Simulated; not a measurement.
# Tl2B2Se4, a composed functional: a self-consistent calculation at fixed positions

Program: an electronic-structure code (development build), plane waves with its own PAW datasets. The cell is a known structure type with other elements put in, then strained and with its atoms displaced. It was generated, and needn't be a real material.

## Input

Lengths are in Å, energies in eV and positions fractional. Keys for the starting density, mixing and convergence are left out.

```yaml
crystal:
  lattice:
    - [7.3e-05, 3.9e-05, 6.183935]
    - [3.880226, -3.880007, 3.091989]
    - [3.880052, 3.879906, -3.091897]
  atoms:
    - { symbol: Tl, position: [0.261357, 0.982403, 0.001288] }
    - { symbol: Tl, position: [0.765806, 0.989782, 0.998824] }
    - { symbol: B, position: [0.739843, 0.504081, 0.509967] }
    - { symbol: B, position: [0.256319, 0.51188, 0.513605] }
    - { symbol: Se, position: [0.673416, 0.49967, 0.830485] }
    - { symbol: Se, position: [0.156227, 0.179461, 0.517289] }
    - { symbol: Se, position: [0.321869, 0.502033, 0.162537] }
    - { symbol: Se, position: [0.834217, 0.824338, 0.472525] }
kpoints:
  mp_grid: { grid: [3, 2, 2], shift: [0, 0, 0] }
magnetization:
  spin_polarized: false
scf:
  occupations: { method: fermi_dirac }
hamiltonian:
  pseudopotentials: { kind: paw }
  xc:
    exchange: hjs_pbesol
    correlation: pbesol
    exx: { coeff: 0.304, omega: 0.256 }
basis:
  ecutwfc: 420
```

## Result

The hybrid ran on the mesh above. Its free energy and density were then corrected to a 4×4×4 mesh, by adding the change that a PBEsol run showed between the two meshes.

- Free energy: -44763.9725 eV per cell, -5595.4966 eV per atom (its zero depends on the PAW datasets)
- Valence electrons: 96
- k-points at the start of the run: 8
- Spin: not polarised

Electrons near each atom are the smooth valence density's integral over a sphere (radii in Å: Tl 1.40, B 1.15, Se 1.40). The spheres may overlap, only waves up to 11 Å⁻¹ are summed, and the values aren't ionic charges.

| Atom | Electrons |
|---|---|
| Tl 1 | 11.24 |
| Tl 2 | 11.24 |
| B 3 | 2.19 |
| B 4 | 2.18 |
| Se 5 | 14.91 |
| Se 6 | 14.85 |
| Se 7 | 14.85 |
| Se 8 | 14.88 |

Long-wave Fourier components of the smooth valence density, as its integral over the cell times exp(-iG·r), in electrons:

| h k l | d, Å | Re | Im |
|---|---|---|---|
| 0 1 0 | 5.487 | 0.62 | 2.01 |
| 0 0 1 | 5.487 | 2.74 | -0.28 |
| 1 1 0 | 4.836 | -0.90 | -0.14 |
| 1 0 0 | 4.836 | 2.28 | 0.20 |
| 1 0 -1 | 4.836 | -2.09 | -0.10 |
| 1 1 -1 | 4.836 | -3.02 | 0.06 |
| 0 1 1 | 3.880 | 0.55 | 0.79 |
| 0 1 -1 | 3.880 | -6.04 | 2.51 |
| 2 1 -1 | 3.092 | 27.6 | 1.45 |
| 1 2 0 | 3.026 | -31.2 | -0.07 |
| 1 1 1 | 3.026 | 36.0 | 1.41 |
| 1 -1 -1 | 3.026 | -33.2 | -0.20 |
| 1 -1 0 | 3.026 | 31.3 | 1.13 |
| 1 2 -1 | 3.026 | 34.6 | -0.69 |

This state isn't known to be the ground state.
